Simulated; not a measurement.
# F6PtSi, Hartree-Fock: a self-consistent calculation at fixed positions

Program: an electronic-structure code (development build), plane waves with its own PAW datasets. The cell is a known structure type with other elements put in, at an estimated volume. It was generated, and needn't be a real material.

## Input

Lengths are in Å, energies in eV and positions fractional. Keys for the starting density, mixing and convergence are left out.

```yaml
crystal:
  lattice:
    - [0.0, 3.955588, 3.955588]
    - [3.955588, 0.0, 3.955588]
    - [3.955588, 3.955588, 0.0]
  atoms:
    - { symbol: F, position: [0.75, 0.25, 0.25] }
    - { symbol: F, position: [0.25, 0.75, 0.25] }
    - { symbol: F, position: [0.25, 0.75, 0.75] }
    - { symbol: F, position: [0.75, 0.25, 0.75] }
    - { symbol: F, position: [0.25, 0.25, 0.75] }
    - { symbol: F, position: [0.75, 0.75, 0.25] }
    - { symbol: Pt, position: [0.5, 0.5, 0.5] }
    - { symbol: Si, position: [0.0, 0.0, 0.0] }
kpoints:
  mp_grid: { grid: [2, 2, 2], shift: [0, 0, 0] }
magnetization:
  spin_polarized: false
scf:
  occupations: { method: fermi_dirac }
hamiltonian:
  pseudopotentials: { kind: paw }
  xc: hf
basis:
  ecutwfc: 420
```

## Result

The hybrid ran on the mesh above. Its free energy and density were then corrected to a 4×4×4 mesh, by adding the change that a PBE run showed between the two meshes.

- Free energy: -17805.8513 eV per cell, -2225.7314 eV per atom (its zero depends on the PAW datasets)
- Valence electrons: 64
- k-points at the start of the run: 3
- Spin: not polarised

Electrons near each atom are the smooth valence density's integral over a sphere (radii in Å: F 0.96, Pt 1.40, Si 1.40). The spheres may overlap, only waves up to 11 Å⁻¹ are summed, and the values aren't ionic charges.

| Atom | Electrons |
|---|---|
| F 1 | 6.85 |
| F 2 | 6.85 |
| F 3 | 6.85 |
| F 4 | 6.85 |
| F 5 | 6.85 |
| F 6 | 6.85 |
| Pt 7 | 17.25 |
| Si 8 | 3.38 |

Long-wave Fourier components of the smooth valence density, as its integral over the cell times exp(-iG·r), in electrons:

| h k l | d, Å | Re | Im |
|---|---|---|---|
| 0 0 1 | 4.567 | -12.1 | 0.00 |
| 0 1 0 | 4.567 | -12.1 | 0.00 |
| 1 0 0 | 4.567 | -12.1 | 0.00 |
| 1 1 1 | 4.567 | -12.1 | 0.00 |
| 0 1 1 | 3.956 | 26.6 | 0.00 |
| 1 0 1 | 3.956 | 26.6 | 0.00 |
| 1 1 0 | 3.956 | 26.6 | 0.00 |
| 0 1 -1 | 2.797 | -0.10 | 0.00 |
| 1 0 -1 | 2.797 | -0.10 | 0.00 |
| 1 1 2 | 2.797 | -0.10 | 0.00 |
| 1 2 1 | 2.797 | -0.10 | 0.00 |
| 1 -1 0 | 2.797 | -0.10 | 0.00 |
| 2 1 1 | 2.797 | -0.10 | 0.00 |
| 0 1 2 | 2.385 | -8.14 | 0.00 |

This state isn't known to be the ground state.
